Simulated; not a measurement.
# Ag4S6Ge2, r2SCAN: a self-consistent calculation at fixed positions

Program: an electronic-structure code (development build), plane waves with its own PAW datasets. The cell is disordered. It was generated, and needn't be a real material.

## Input

Lengths are in Å, energies in eV and positions fractional. Keys for the starting density, mixing and convergence are left out.

```yaml
crystal:
  lattice:
    - [7.807723, -0.758406, 0.796909]
    - [-0.35165, 6.653106, 0.371712]
    - [-0.612528, -0.32863, 5.7022]
  atoms:
    - { symbol: Ag, position: [0.372335, 0.240013, 0.417004] }
    - { symbol: Ag, position: [0.468103, 0.713936, 0.188656] }
    - { symbol: Ag, position: [0.525002, 0.151176, 0.918894] }
    - { symbol: Ag, position: [0.884383, 0.441931, 0.815063] }
    - { symbol: S, position: [0.1074, 0.799694, 0.019755] }
    - { symbol: S, position: [0.791394, 0.879564, 0.914691] }
    - { symbol: S, position: [0.070514, 0.093156, 0.711412] }
    - { symbol: S, position: [0.570869, 0.612338, 0.671241] }
    - { symbol: S, position: [0.262408, 0.449007, 0.841216] }
    - { symbol: S, position: [0.309707, 0.83169, 0.640335] }
    - { symbol: Ge, position: [0.741544, 0.438158, 0.311737] }
    - { symbol: Ge, position: [0.109409, 0.529199, 0.382472] }
kpoints:
  mp_grid: { grid: [3, 3, 3], shift: [0.5, 0.0, 0.0] }
magnetization:
  spin_polarized: false
scf:
  occupations: { method: fermi_dirac, width: 0.1435 }
  lower_state_search: "off"
hamiltonian:
  pseudopotentials: { kind: paw }
  xc: r2scan
basis:
  ecutwfc: 500
```

## Result

- Free energy: -44447.4453 eV per cell, -3703.9538 eV per atom (its zero depends on the PAW datasets)
- Energy extrapolated to zero smearing: -44447.1949 eV per cell
- Valence electrons: 140
- k-points at the start of the run: 14
- Spin: not polarised

Electrons near each atom are the smooth valence density's integral over a sphere (radii in Å: Ag 1.40, S 1.32, Ge 1.40). The spheres may overlap, only waves up to 11 Å⁻¹ are summed, and the values aren't ionic charges.

| Atom | Electrons |
|---|---|
| Ag 1 | 17.83 |
| Ag 2 | 17.81 |
| Ag 3 | 17.79 |
| Ag 4 | 17.83 |
| S 5 | 4.99 |
| S 6 | 4.95 |
| S 7 | 4.95 |
| S 8 | 4.98 |
| S 9 | 5.01 |
| S 10 | 5.01 |
| Ge 11 | 12.43 |
| Ge 12 | 12.43 |

Long-wave Fourier components of the smooth valence density, as the integral over the cell of the density times exp(-iG·r), in electrons:

| h k l | d, Å | Re | Im |
|---|---|---|---|
| 1 0 0 | 7.804 | -21.4 | -5.35 |
| 0 1 0 | 6.605 | -29.7 | -11.6 |
| 0 0 1 | 5.744 | 4.29 | -1.71 |
| 1 -1 0 | 5.438 | -21.5 | -15.3 |
| 1 1 0 | 4.721 | -15.3 | -6.16 |
| 1 0 1 | 4.628 | -15.1 | 33.2 |
| 1 0 -1 | 4.625 | 3.58 | 0.07 |
| 0 1 1 | 4.343 | 25.3 | 19.7 |
| 0 1 -1 | 4.326 | 1.01 | -2.79 |
| 1 -1 -1 | 3.954 | -19.7 | 10.1 |
| 1 -1 1 | 3.944 | -5.74 | -3.08 |
| 2 0 0 | 3.902 | 16.0 | 14.3 |
| 1 1 1 | 3.653 | 3.39 | -5.34 |
| 1 1 -1 | 3.641 | 7.22 | 7.09 |

This state isn't known to be the ground state.
